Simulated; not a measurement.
# NTi2I2, a composed functional: a self-consistent calculation at fixed positions

Program: an electronic-structure code (development build), plane waves with its own PAW datasets. The cell is a crystal's, with a point defect. It was generated, and needn't be a real material.

## Input

Lengths are in Å, energies in eV and positions fractional. Keys for the starting density, mixing and convergence are left out.

```yaml
crystal:
  lattice:
    - [4.000917, -0.039052, 0.065908]
    - [-0.034831, 3.506683, -0.020828]
    - [0.14976, -0.053063, 9.166334]
  atoms:
    - { symbol: "N", position: [0.010346, 0.993491, 0.978229] }
    - { symbol: Ti, position: [0.990556, 0.461672, 0.068764] }
    - { symbol: Ti, position: [0.472238, 0.010061, 0.89886] }
    - { symbol: I, position: [0.036797, 0.994093, 0.29086] }
    - { symbol: I, position: [0.46269, 0.52644, 0.701224] }
kpoints:
  mp_grid: { grid: [5, 5, 2], shift: [0.0, 0.0, 0.5] }
magnetization:
  spin_polarized: false
scf:
  occupations: { method: fermi_dirac, width: 0.1251 }
  lower_state_search: "off"
hamiltonian:
  pseudopotentials: { kind: paw }
  xc: { exchange: { rpbe: 0.35, b88: 0.65 }, correlation: lda }
basis:
  ecutwfc: 420
```

## Result

- Free energy: -20632.9408 eV per cell, -4126.5882 eV per atom (its zero depends on the PAW datasets)
- Energy extrapolated to zero smearing: -20632.8476 eV per cell
- Valence electrons: 63
- k-points at the start of the run: 25
- Spin: not polarised

Electrons near each atom are the smooth valence density's integral over a sphere (radii in Å: N 1.02, Ti 1.40, I 1.40). The spheres may overlap, only waves up to 11 Å⁻¹ are summed, and the values aren't ionic charges.

| Atom | Electrons |
|---|---|
| N 1 | 5.07 |
| Ti 2 | 11.41 |
| Ti 3 | 11.23 |
| I 4 | 15.26 |
| I 5 | 15.32 |

Long-wave Fourier components of the smooth valence density, as its integral over the cell times exp(-iG·r), in electrons:

| h k l | d, Å | Re | Im |
|---|---|---|---|
| 0 0 1 | 9.162 | 15.1 | 2.37 |
| 0 0 2 | 4.581 | -9.43 | 1.98 |
| 1 0 0 | 3.999 | 4.21 | -7.07 |
| 1 0 1 | 3.709 | 6.50 | -29.7 |
| 1 0 -1 | 3.622 | 4.22 | 30.2 |
| 0 1 0 | 3.506 | 4.18 | -0.01 |
| 0 1 -1 | 3.287 | 5.34 | 10.0 |
| 0 1 1 | 3.262 | 1.60 | -15.1 |
| 1 0 2 | 3.062 | 6.93 | 2.63 |
| 0 0 3 | 3.054 | 18.2 | 2.48 |
| 1 0 -2 | 2.965 | 3.99 | 4.69 |
| 0 1 -2 | 2.799 | 0.30 | -25.4 |
| 0 1 2 | 2.769 | -0.02 | 19.7 |
| 1 -1 0 | 2.662 | 7.45 | 0.45 |

This state isn't known to be the ground state.
